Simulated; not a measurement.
# Sb2Cd2Br2S4, HSE06: a self-consistent calculation at fixed positions

Program: an electronic-structure code (development build), plane waves with its own PAW datasets. The cell is strained, with displaced atoms. It was generated, and needn't be a real material.

## Input

Lengths are in Å, energies in eV and positions fractional. Keys for the starting density, mixing and convergence are left out.

```yaml
crystal:
  lattice:
    - [0.075468, 4.034822, 0.086282]
    - [6.323812, -1.893219, 0.105246]
    - [-0.037523, -0.208419, -9.972555]
  atoms:
    - { symbol: Sb, position: [0.290055, 0.576535, 0.291274] }
    - { symbol: Sb, position: [0.692645, 0.43312, 0.670902] }
    - { symbol: Cd, position: [0.942533, 0.997381, 0.004708] }
    - { symbol: Cd, position: [0.011764, 0.958894, 0.512867] }
    - { symbol: Br, position: [0.332097, 0.7015, 0.947365] }
    - { symbol: Br, position: [0.634364, 0.297404, 0.094611] }
    - { symbol: S, position: [0.342951, 0.724369, 0.543891] }
    - { symbol: S, position: [0.612424, 0.275456, 0.455946] }
    - { symbol: S, position: [0.905801, 0.775945, 0.260455] }
    - { symbol: S, position: [0.093322, 0.18727, 0.73771] }
kpoints:
  mp_grid: { grid: [4, 2, 1], shift: [0, 0, 0] }
magnetization:
  spin_polarized: false
scf:
  occupations: { method: cold, width: 0.0376 }
hamiltonian:
  pseudopotentials: { kind: paw }
  xc: hse06
basis:
  ecutwfc: 420
```

## Result

The hybrid ran on the mesh above. Its free energy and density were then corrected to a 5×3×2 mesh, by adding the change that a PBE run showed between the two meshes.

- Free energy: -38677.9970 eV per cell, -3867.7997 eV per atom (its zero depends on the PAW datasets)
- Valence electrons: 108
- k-points at the start of the run: 6
- Spin: not polarised

Electrons near each atom are the smooth valence density's integral over a sphere (radii in Å: Sb 1.40, Cd 1.40, Br 1.40, S 1.32). The spheres may overlap, only waves up to 11 Å⁻¹ are summed, and the values aren't ionic charges.

| Atom | Electrons |
|---|---|
| Sb 1 | 12.97 |
| Sb 2 | 12.95 |
| Cd 3 | 18.44 |
| Cd 4 | 18.73 |
| Br 5 | 6.07 |
| Br 6 | 6.07 |
| S 7 | 5.39 |
| S 8 | 5.35 |
| S 9 | 5.50 |
| S 10 | 5.28 |

Long-wave Fourier components of the smooth valence density, as the integral over the cell of the density times exp(-iG·r), in electrons:

| h k l | d, Å | Re | Im |
|---|---|---|---|
| 0 0 1 | 9.963 | -10.3 | -1.75 |
| 0 1 0 | 6.358 | 9.81 | 5.81 |
| 0 1 -1 | 5.423 | -4.19 | -5.45 |
| 0 1 1 | 5.298 | 18.2 | 0.34 |
| 0 0 2 | 4.981 | 21.6 | -9.46 |
| 0 1 -2 | 3.971 | 48.1 | 3.46 |
| 1 0 0 | 3.884 | 20.1 | 2.81 |
| 0 1 2 | 3.873 | 30.3 | 3.96 |
| 1 -1 0 | 3.801 | 22.0 | -1.93 |
| 1 0 -1 | 3.679 | 10.9 | 3.18 |
| 1 -1 -1 | 3.589 | -9.71 | 9.73 |
| 1 0 1 | 3.562 | -8.08 | 5.31 |
| 1 -1 1 | 3.515 | 10.6 | 15.4 |
| 0 0 3 | 3.321 | 14.6 | 7.65 |

This state isn't known to be the ground state.
